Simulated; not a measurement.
# Ti2Pb2O6, r2SCAN: a self-consistent calculation at fixed positions

Program: an electronic-structure code (development build), plane waves with its own PAW datasets. The cell matches entry 1525905 of the Crystallography Open Database, at 0.991 times its volume per atom.

## Input

Lengths are in Å, energies in eV and positions fractional. Keys for the starting density, mixing and convergence are left out.

```yaml
crystal:
  lattice:
    - [3.88911759, 3.88911759, 0.0]
    - [3.88911759, -3.88911759, 0.0]
    - [0.0, 0.0, 4.13909982]
  atoms:
    - { symbol: Ti, position: [0.0, 0.0, 0.0337] }
    - { symbol: Ti, position: [0.5, 0.5, 0.0337] }
    - { symbol: Pb, position: [0.0, 0.5, 0.5] }
    - { symbol: Pb, position: [0.5, 0.0, 0.5] }
    - { symbol: O, position: [0.0, 0.0, 0.6088] }
    - { symbol: O, position: [0.5, 0.5, 0.6088] }
    - { symbol: O, position: [0.25, 0.25, 0.1123] }
    - { symbol: O, position: [0.75, 0.75, 0.1123] }
    - { symbol: O, position: [0.25, 0.75, 0.1123] }
    - { symbol: O, position: [0.75, 0.25, 0.1123] }
kpoints:
  mp_grid: { grid: [3, 3, 4], shift: [0.5, 0.5, 0.0] }
magnetization:
  spin_polarized: true
scf:
  occupations: { method: fermi_dirac, width: 0.0194 }
hamiltonian:
  pseudopotentials: { kind: paw }
  xc: r2scan
basis:
  ecutwfc: 500
```

## Result

- Free energy: -32271.7580 eV per cell, -3227.1758 eV per atom (its zero depends on the PAW datasets)
- Energy extrapolated to zero smearing: -32271.7580 eV per cell
- Valence electrons: 88
- k-points at the start of the run: 9
- Spin: collinear, with every site's spin moment under 0.01 μB

Electrons near each atom are the smooth valence density's integral over a sphere (radii in Å: Ti 1.40, Pb 1.40, O 0.95). The spheres may overlap, only waves up to 11 Å⁻¹ are summed, and the values aren't ionic charges.

| Atom | Electrons |
|---|---|
| Ti 1 | 12.06 |
| Ti 2 | 12.06 |
| Pb 3 | 11.83 |
| Pb 4 | 11.83 |
| O 5 | 5.74 |
| O 6 | 5.74 |
| O 7 | 5.75 |
| O 8 | 5.75 |
| O 9 | 5.75 |
| O 10 | 5.75 |

Long-wave Fourier components of the smooth valence density, as its integral over the cell times exp(-iG·r), in electrons:

| h k l | d, Å | Re | Im |
|---|---|---|---|
| 0 0 1 | 4.139 | 5.72 | -10.5 |
| 1 1 0 | 3.889 | 8.65 | 0.00 |
| 1 -1 0 | 3.889 | 8.65 | 0.00 |
| 1 1 1 | 2.834 | 20.7 | 2.60 |
| 1 1 -1 | 2.834 | 20.7 | -2.60 |
| 1 -1 1 | 2.834 | 20.7 | 2.60 |
| 1 -1 -1 | 2.834 | 20.7 | -2.60 |
| 0 2 0 | 2.750 | 18.3 | 0.00 |
| 2 0 0 | 2.750 | 18.3 | 0.00 |
| 0 2 1 | 2.291 | -16.4 | 11.7 |
| 0 2 -1 | 2.291 | -16.4 | -11.7 |
| 2 0 1 | 2.291 | -16.4 | 11.7 |
| 2 0 -1 | 2.291 | -16.4 | -11.7 |
| 0 0 2 | 2.070 | 21.4 | -23.1 |

This state isn't known to be the ground state.
